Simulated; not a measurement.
# Mg2Na2Sb2, r2SCAN: a self-consistent calculation at fixed positions

Program: an electronic-structure code (development build), plane waves with its own PAW datasets. The cell is strained, with displaced atoms. It was generated, and needn't be a real material.

## Input

Lengths are in Å, energies in eV and positions fractional. Keys for the starting density, mixing and convergence are left out.

```yaml
crystal:
  lattice:
    - [4.595288, 0.005395, -0.015269]
    - [0.005395, 4.601863, 0.021444]
    - [-0.02507, 0.035211, 7.501814]
  atoms:
    - { symbol: Mg, position: [0.010155, 0.026769, 0.008821] }
    - { symbol: Mg, position: [0.514539, 0.507469, 0.979777] }
    - { symbol: Na, position: [0.482741, 0.986007, 0.624402] }
    - { symbol: Na, position: [0.002011, 0.456472, 0.37792] }
    - { symbol: Sb, position: [0.486775, 0.007655, 0.233079] }
    - { symbol: Sb, position: [0.989796, 0.510827, 0.766891] }
kpoints:
  mp_grid: { grid: [4, 4, 3], shift: [0.5, 0.0, 0.5] }
magnetization:
  spin_polarized: false
scf:
  occupations: { method: fermi_dirac }
  lower_state_search: "off"
hamiltonian:
  pseudopotentials: { kind: paw }
  xc: r2scan
basis:
  ecutwfc: 500
```

## Result

- Free energy: -19832.0150 eV per cell, -3305.3358 eV per atom (its zero depends on the PAW datasets)
- Energy extrapolated to zero smearing: -19832.0149 eV per cell
- Valence electrons: 68
- k-points at the start of the run: 24
- Spin: not polarised

Electrons near each atom are the smooth valence density's integral over a sphere (radii in Å: Mg 1.40, Na 1.40, Sb 1.40). The spheres may overlap, only waves up to 11 Å⁻¹ are summed, and the values aren't ionic charges.

| Atom | Electrons |
|---|---|
| Mg 1 | 8.92 |
| Mg 2 | 8.92 |
| Na 3 | 8.23 |
| Na 4 | 8.24 |
| Sb 5 | 13.26 |
| Sb 6 | 13.29 |

Long-wave Fourier components of the smooth valence density, as the integral over the cell of the density times exp(-iG·r), in electrons:

| h k l | d, Å | Re | Im |
|---|---|---|---|
| 0 0 1 | 7.501 | 9.29 | 0.72 |
| 0 1 0 | 4.602 | 0.15 | -2.16 |
| 1 0 0 | 4.595 | 0.08 | -0.92 |
| 0 1 1 | 3.939 | -3.36 | -13.1 |
| 1 0 -1 | 3.930 | 1.19 | -9.23 |
| 1 0 1 | 3.907 | -1.26 | 10.8 |
| 0 1 -1 | 3.906 | 3.06 | 13.1 |
| 0 0 2 | 3.751 | -5.20 | 1.08 |
| 1 1 0 | 3.256 | -18.0 | -6.11 |
| 1 -1 0 | 3.248 | -17.7 | -0.27 |
| 1 -1 -1 | 2.993 | 20.0 | -1.32 |
| 1 1 1 | 2.989 | 20.6 | -0.12 |
| 1 1 -1 | 2.984 | 21.7 | -0.83 |
| 1 -1 1 | 2.968 | 22.8 | -0.84 |

This state isn't known to be the ground state.
